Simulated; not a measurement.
# S8Mo6Yb, r2SCAN: a self-consistent calculation at fixed positions

Program: an electronic-structure code (development build), plane waves with its own PAW datasets. The cell is strained, with displaced atoms. It was generated, and needn't be a real material.

## Input

Lengths are in Å, energies in eV and positions fractional. Keys for the starting density, mixing and convergence are left out.

```yaml
crystal:
  lattice:
    - [6.645395, 0.082923, -0.135902]
    - [0.155518, 6.604706, 0.153083]
    - [-0.062391, 0.226833, 6.542639]
  atoms:
    - { symbol: S, position: [0.239436, 0.246462, 0.242469] }
    - { symbol: S, position: [0.754151, 0.771622, 0.762655] }
    - { symbol: S, position: [0.382193, 0.125897, 0.753535] }
    - { symbol: S, position: [0.751756, 0.378912, 0.121523] }
    - { symbol: S, position: [0.125972, 0.756032, 0.377219] }
    - { symbol: S, position: [0.623445, 0.868922, 0.25494] }
    - { symbol: S, position: [0.25105, 0.613857, 0.875872] }
    - { symbol: S, position: [0.871222, 0.249075, 0.611349] }
    - { symbol: Mo, position: [0.228497, 0.414832, 0.561037] }
    - { symbol: Mo, position: [0.56857, 0.211149, 0.415166] }
    - { symbol: Mo, position: [0.420329, 0.555004, 0.228612] }
    - { symbol: Mo, position: [0.779088, 0.574324, 0.44052] }
    - { symbol: Mo, position: [0.436991, 0.777549, 0.584775] }
    - { symbol: Mo, position: [0.579956, 0.430528, 0.782271] }
    - { symbol: Yb, position: [0.000419, 0.996893, 0.004857] }
kpoints:
  mp_grid: { grid: [3, 3, 3], shift: [0.5, 0.5, 0.5] }
magnetization:
  spin_polarized: false
scf:
  occupations: { method: fermi_dirac }
  lower_state_search: standard
hamiltonian:
  pseudopotentials: { kind: paw }
  xc: r2scan
basis:
  ecutwfc: 500
```

## Result

- Free energy: -50872.6430 eV per cell, -3391.5095 eV per atom (its zero depends on the PAW datasets)
- Energy extrapolated to zero smearing: -50872.4918 eV per cell
- Valence electrons: 156
- k-points at the start of the run: 14
- Spin: not polarised

Electrons near each atom are the smooth valence density's integral over a sphere (radii in Å: S 1.32, Mo 1.40, Yb 1.40). The spheres may overlap, only waves up to 11 Å⁻¹ are summed, and the values aren't ionic charges.

| Atom | Electrons |
|---|---|
| S 1 | 5.56 |
| S 2 | 5.48 |
| S 3 | 5.51 |
| S 4 | 5.49 |
| S 5 | 5.48 |
| S 6 | 5.51 |
| S 7 | 5.48 |
| S 8 | 5.55 |
| Mo 9 | 12.83 |
| Mo 10 | 12.80 |
| Mo 11 | 12.82 |
| Mo 12 | 12.79 |
| Mo 13 | 12.80 |
| Mo 14 | 12.77 |
| Yb 15 | 21.89 |

Long-wave Fourier components of the smooth valence density, as the integral over the cell of the density times exp(-iG·r), in electrons:

| h k l | d, Å | Re | Im |
|---|---|---|---|
| 1 0 0 | 6.640 | -18.0 | 0.46 |
| 0 1 0 | 6.593 | -16.6 | -1.24 |
| 0 0 1 | 6.533 | -17.5 | -0.91 |
| 0 1 1 | 4.783 | 26.4 | 0.35 |
| 1 1 0 | 4.768 | 27.5 | 1.63 |
| 1 0 -1 | 4.732 | 25.2 | 1.15 |
| 1 -1 0 | 4.593 | 24.8 | -0.14 |
| 1 0 1 | 4.585 | 27.2 | -1.36 |
| 0 1 -1 | 4.510 | 24.9 | 0.57 |
| 1 1 1 | 3.888 | 32.3 | -0.01 |
| 1 -1 -1 | 3.874 | 24.7 | -0.61 |
| 1 1 -1 | 3.816 | 23.6 | 1.34 |
| 1 -1 1 | 3.651 | 23.7 | -1.79 |
| 2 0 0 | 3.320 | 9.84 | 0.12 |

This state isn't known to be the ground state.
